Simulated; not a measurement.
# Mn2Cl4, PBE: a self-consistent calculation at fixed positions

Program: an electronic-structure code (development build), plane waves with its own PAW datasets. The cell is strained, with displaced atoms. It was generated, and needn't be a real material.

## Input

Lengths are in Å, energies in eV and positions fractional. Keys for the starting density, mixing and convergence are left out.

```yaml
crystal:
  lattice:
    - [5.677033, 3.317618, -0.291536]
    - [-1.823987, 3.19922, -0.031737]
    - [1.687122, 0.929495, 6.017908]
  atoms:
    - { symbol: Mn, position: [0.985036, 0.059627, 0.01661] }
    - { symbol: Mn, position: [0.488879, 0.550443, 0.015874] }
    - { symbol: Cl, position: [0.197272, 0.486226, 0.779633] }
    - { symbol: Cl, position: [0.750738, 0.013694, 0.724682] }
    - { symbol: Cl, position: [0.263878, 0.017468, 0.253096] }
    - { symbol: Cl, position: [0.748028, 0.539312, 0.244764] }
kpoints:
  mp_grid: { grid: [3, 5, 3], shift: [0.5, 0.0, 0.5] }
magnetization:
  spin_polarized: false
scf:
  occupations: { method: fermi_dirac }
  lower_state_search: "off"
hamiltonian:
  pseudopotentials: { kind: paw }
  xc: pbe
basis:
  ecutwfc: 420
```

## Result

- Free energy: -12115.8211 eV per cell, -2019.3035 eV per atom (its zero depends on the PAW datasets)
- Energy extrapolated to zero smearing: -12115.5865 eV per cell
- Valence electrons: 58
- k-points at the start of the run: 23
- Spin: not polarised

Electrons near each atom are the smooth valence density's integral over a sphere (radii in Å: Mn 1.40, Cl 1.28). The spheres may overlap, only waves up to 11 Å⁻¹ are summed, and the values aren't ionic charges.

| Atom | Electrons |
|---|---|
| Mn 1 | 13.96 |
| Mn 2 | 13.86 |
| Cl 3 | 6.15 |
| Cl 4 | 6.09 |
| Cl 5 | 6.13 |
| Cl 6 | 6.15 |

Long-wave Fourier components of the smooth valence density, as the integral over the cell of the density times exp(-iG·r), in electrons:

| h k l | d, Å | Re | Im |
|---|---|---|---|
| 1 0 0 | 6.351 | 1.37 | 0.71 |
| 0 0 1 | 6.097 | 26.9 | -2.84 |
| 1 0 1 | 5.120 | 0.01 | 1.04 |
| 1 0 -1 | 3.915 | 0.54 | -2.99 |
| 0 1 0 | 3.682 | -0.11 | -0.81 |
| 1 1 0 | 3.206 | 17.8 | -5.77 |
| 2 0 1 | 3.179 | 24.0 | 1.67 |
| 2 0 0 | 3.175 | 6.92 | 1.78 |
| 0 1 -1 | 3.175 | -2.77 | -0.49 |
| 1 -1 0 | 3.165 | 19.1 | 8.85 |
| 0 1 1 | 3.130 | -0.59 | -0.61 |
| 1 0 2 | 3.082 | 2.05 | 0.32 |
| 0 0 2 | 3.048 | 6.70 | -4.23 |
| 1 -1 1 | 2.992 | 5.97 | 4.63 |

This state isn't known to be the ground state. Spin polarisation was switched off, and a magnetic state may lie much lower.
